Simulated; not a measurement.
# Ho2Ir4, PBE: a self-consistent calculation at fixed positions

Program: an electronic-structure code (development build), plane waves with its own PAW datasets. The cell is disordered. It was generated, and needn't be a real material.

## Input

Lengths are in Å, energies in eV and positions fractional. Keys for the starting density, mixing and convergence are left out.

```yaml
crystal:
  lattice:
    - [5.183155, -0.23007, -1.259304]
    - [-0.112162, 4.969864, 0.101255]
    - [-0.224245, 0.191193, 4.750323]
  atoms:
    - { symbol: Ho, position: [0.898441, 0.277175, 0.973566] }
    - { symbol: Ho, position: [0.311277, 0.166035, 0.583114] }
    - { symbol: Ir, position: [0.152716, 0.650966, 0.685695] }
    - { symbol: Ir, position: [0.656628, 0.764426, 0.822732] }
    - { symbol: Ir, position: [0.383243, 0.591023, 0.212968] }
    - { symbol: Ir, position: [0.783729, 0.888521, 0.358365] }
kpoints:
  mp_grid: { grid: [4, 4, 4], shift: [0.0, 0.5, 0.0] }
magnetization:
  spin_polarized: false
scf:
  occupations: { method: fermi_dirac }
  lower_state_search: "off"
hamiltonian:
  pseudopotentials: { kind: paw }
  xc: pbe
basis:
  ecutwfc: 420
```

## Result

- Free energy: -70374.6829 eV per cell, -11729.1138 eV per atom (its zero depends on the PAW datasets)
- Energy extrapolated to zero smearing: -70374.0172 eV per cell
- Valence electrons: 110
- k-points at the start of the run: 32
- Spin: not polarised

Electrons near each atom are the smooth valence density's integral over a sphere (radii in Å: Ho 1.40, Ir 1.40). The spheres may overlap, only waves up to 11 Å⁻¹ are summed, and the values aren't ionic charges.

| Atom | Electrons |
|---|---|
| Ho 1 | 19.20 |
| Ho 2 | 19.23 |
| Ir 3 | 16.21 |
| Ir 4 | 16.17 |
| Ir 5 | 16.05 |
| Ir 6 | 16.21 |

Long-wave Fourier components of the smooth valence density, as its integral over the cell times exp(-iG·r), in electrons:

| h k l | d, Å | Re | Im |
|---|---|---|---|
| 1 0 0 | 5.113 | 0.39 | -1.33 |
| 0 1 0 | 4.955 | -2.09 | 9.13 |
| 0 0 1 | 4.561 | -2.67 | 12.0 |
| 1 0 -1 | 4.005 | 1.04 | 14.8 |
| 1 -1 0 | 3.660 | 7.98 | 24.5 |
| 1 1 0 | 3.465 | -8.32 | 1.80 |
| 0 1 1 | 3.431 | -11.6 | -4.22 |
| 0 1 -1 | 3.285 | -14.9 | -5.60 |
| 1 -1 -1 | 3.247 | -27.5 | 29.7 |
| 1 0 1 | 3.011 | 13.6 | 23.3 |
| 1 1 -1 | 2.998 | 10.7 | -4.59 |
| 1 -1 1 | 2.577 | -2.23 | 10.5 |
| 1 1 1 | 2.569 | 21.9 | -32.4 |
| 2 0 0 | 2.557 | -18.0 | 16.2 |

This state isn't known to be the ground state.
